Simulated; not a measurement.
# Ba3Zn2As4, r2SCAN: a self-consistent calculation at fixed positions

Program: an electronic-structure code (development build), plane waves with its own PAW datasets. The cell is disordered. It was generated, and needn't be a real material.

## Input

Lengths are in Å, energies in eV and positions fractional. Keys for the starting density, mixing and convergence are left out.

```yaml
crystal:
  lattice:
    - [5.416198, -0.378483, -0.347872]
    - [-0.488586, 7.618756, 0.09273]
    - [-0.866183, 0.591275, 6.692918]
  atoms:
    - { symbol: Ba, position: [0.229989, 0.594535, 0.374357] }
    - { symbol: Ba, position: [0.168359, 0.829715, 0.83592] }
    - { symbol: Ba, position: [0.758692, 0.948473, 0.238512] }
    - { symbol: Zn, position: [0.799514, 0.426749, 0.780467] }
    - { symbol: Zn, position: [0.70406, 0.336649, 0.395741] }
    - { symbol: As, position: [0.709985, 0.076335, 0.760386] }
    - { symbol: As, position: [0.333426, 0.080413, 0.447534] }
    - { symbol: As, position: [0.252754, 0.276355, 0.09711] }
    - { symbol: As, position: [0.580054, 0.559764, 0.041538] }
kpoints:
  mp_grid: { grid: [4, 3, 3], shift: [0.5, 0.0, 0.5] }
magnetization:
  spin_polarized: false
scf:
  occupations: { method: fermi_dirac, width: 0.1233 }
  lower_state_search: "off"
hamiltonian:
  pseudopotentials: { kind: paw }
  xc: r2scan
basis:
  ecutwfc: 500
```

## Result

- Free energy: -44006.2397 eV per cell, -4889.5822 eV per atom (its zero depends on the PAW datasets)
- Energy extrapolated to zero smearing: -44006.1041 eV per cell
- Valence electrons: 114
- k-points at the start of the run: 18
- Spin: not polarised

Electrons near each atom are the smooth valence density's integral over a sphere (radii in Å: Ba 1.40, Zn 1.40, As 1.40). The spheres may overlap, only waves up to 11 Å⁻¹ are summed, and the values aren't ionic charges.

| Atom | Electrons |
|---|---|
| Ba 1 | 7.37 |
| Ba 2 | 7.38 |
| Ba 3 | 7.40 |
| Zn 4 | 11.04 |
| Zn 5 | 11.11 |
| As 6 | 13.99 |
| As 7 | 14.04 |
| As 8 | 13.87 |
| As 9 | 14.00 |

Long-wave Fourier components of the smooth valence density, as its integral over the cell times exp(-iG·r), in electrons:

| h k l | d, Å | Re | Im |
|---|---|---|---|
| 0 1 0 | 7.540 | -1.62 | -22.3 |
| 0 0 1 | 6.619 | 4.91 | -4.41 |
| 1 0 0 | 5.299 | -16.7 | 9.06 |
| 0 1 1 | 5.194 | -18.2 | 13.2 |
| 0 1 -1 | 4.781 | -11.7 | -0.19 |
| 1 -1 0 | 4.592 | -2.59 | -12.6 |
| 1 0 -1 | 4.569 | 17.2 | -5.68 |
| 1 -1 -1 | 4.212 | 23.9 | 34.0 |
| 1 1 0 | 4.117 | 5.29 | -3.98 |
| 1 0 1 | 3.807 | -19.3 | 9.81 |
| 0 2 0 | 3.770 | 14.9 | -5.01 |
| 1 1 -1 | 3.661 | 0.24 | -12.5 |
| 1 -1 1 | 3.448 | 24.2 | -8.87 |
| 0 2 1 | 3.400 | -2.98 | 13.1 |

This state isn't known to be the ground state.
